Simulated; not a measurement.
# Ge2Cu2Y2, a composed functional: a self-consistent calculation at fixed positions

Program: an electronic-structure code (development build), plane waves with its own PAW datasets. The cell is a known structure type with other elements put in, then strained and with its atoms displaced. It was generated, and needn't be a real material.

## Input

Lengths are in Å, energies in eV and positions fractional. Keys for the starting density, mixing and convergence are left out.

```yaml
crystal:
  lattice:
    - [2.124151, 3.681681, -0.00049]
    - [-2.126156, 3.682839, -0.000188]
    - [-0.0005, -0.000649, 7.041882]
  atoms:
    - { symbol: Ge, position: [0.347384, 0.325629, 0.808612] }
    - { symbol: Ge, position: [0.653676, 0.639549, 0.315914] }
    - { symbol: Cu, position: [0.330761, 0.350695, 0.232342], spin: 1.0 }
    - { symbol: Cu, position: [0.661223, 0.677158, 0.745818], spin: 1.0 }
    - { symbol: "Y", position: [0.99686, 0.989554, 0.041659] }
    - { symbol: "Y", position: [0.941777, 0.052235, 0.530438] }
kpoints:
  mp_grid: { grid: [3, 3, 2], shift: [0, 0, 0] }
magnetization:
  spin_polarized: true
scf:
  occupations: { method: fermi_dirac, width: 0.0775 }
hamiltonian:
  pseudopotentials: { kind: paw }
  xc: { preset: r2scan0, exx: 0.077 }
basis:
  ecutwfc: 500
```

## Result

The hybrid ran on the mesh above. Its free energy and density were then corrected to a 5×5×3 mesh, by adding the change that an r2SCAN run showed between the two meshes.

- Free energy: -29589.6109 eV per cell, -4931.6018 eV per atom (its zero depends on the PAW datasets)
- Valence electrons: 88
- k-points at the start of the run: 10
- Spin: collinear, with every site's spin moment under 0.01 μB

Electrons near each atom are the smooth valence density's integral over a sphere (radii in Å: Ge 1.40, Cu 1.40, Y 1.40). The spheres may overlap, only waves up to 11 Å⁻¹ are summed, and the values aren't ionic charges.

| Atom | Electrons |
|---|---|
| Ge 1 | 13.28 |
| Ge 2 | 13.31 |
| Cu 3 | 18.83 |
| Cu 4 | 18.82 |
| Y 5 | 8.90 |
| Y 6 | 8.96 |

Long-wave Fourier components of the smooth valence density, as the integral over the cell of the density times exp(-iG·r), in electrons:

| h k l | d, Å | Re | Im |
|---|---|---|---|
| 0 0 1 | 7.042 | 0.82 | -0.31 |
| 1 1 0 | 3.682 | -10.0 | 0.88 |
| 0 1 0 | 3.682 | -15.8 | -1.53 |
| 1 0 0 | 3.680 | -16.0 | 2.11 |
| 0 0 2 | 3.521 | -34.7 | 5.28 |
| 1 1 -1 | 3.263 | -10.4 | 13.4 |
| 0 1 1 | 3.263 | -9.30 | -2.61 |
| 0 1 -1 | 3.263 | 10.0 | -9.38 |
| 1 1 1 | 3.263 | 7.99 | 5.38 |
| 1 0 -1 | 3.262 | 10.8 | -8.85 |
| 1 0 1 | 3.261 | -11.0 | -11.5 |
| 1 1 -2 | 2.545 | 21.3 | 6.44 |
| 0 1 2 | 2.545 | 25.9 | -9.66 |
| 0 1 -2 | 2.545 | 29.6 | 7.12 |

This state isn't known to be the ground state.
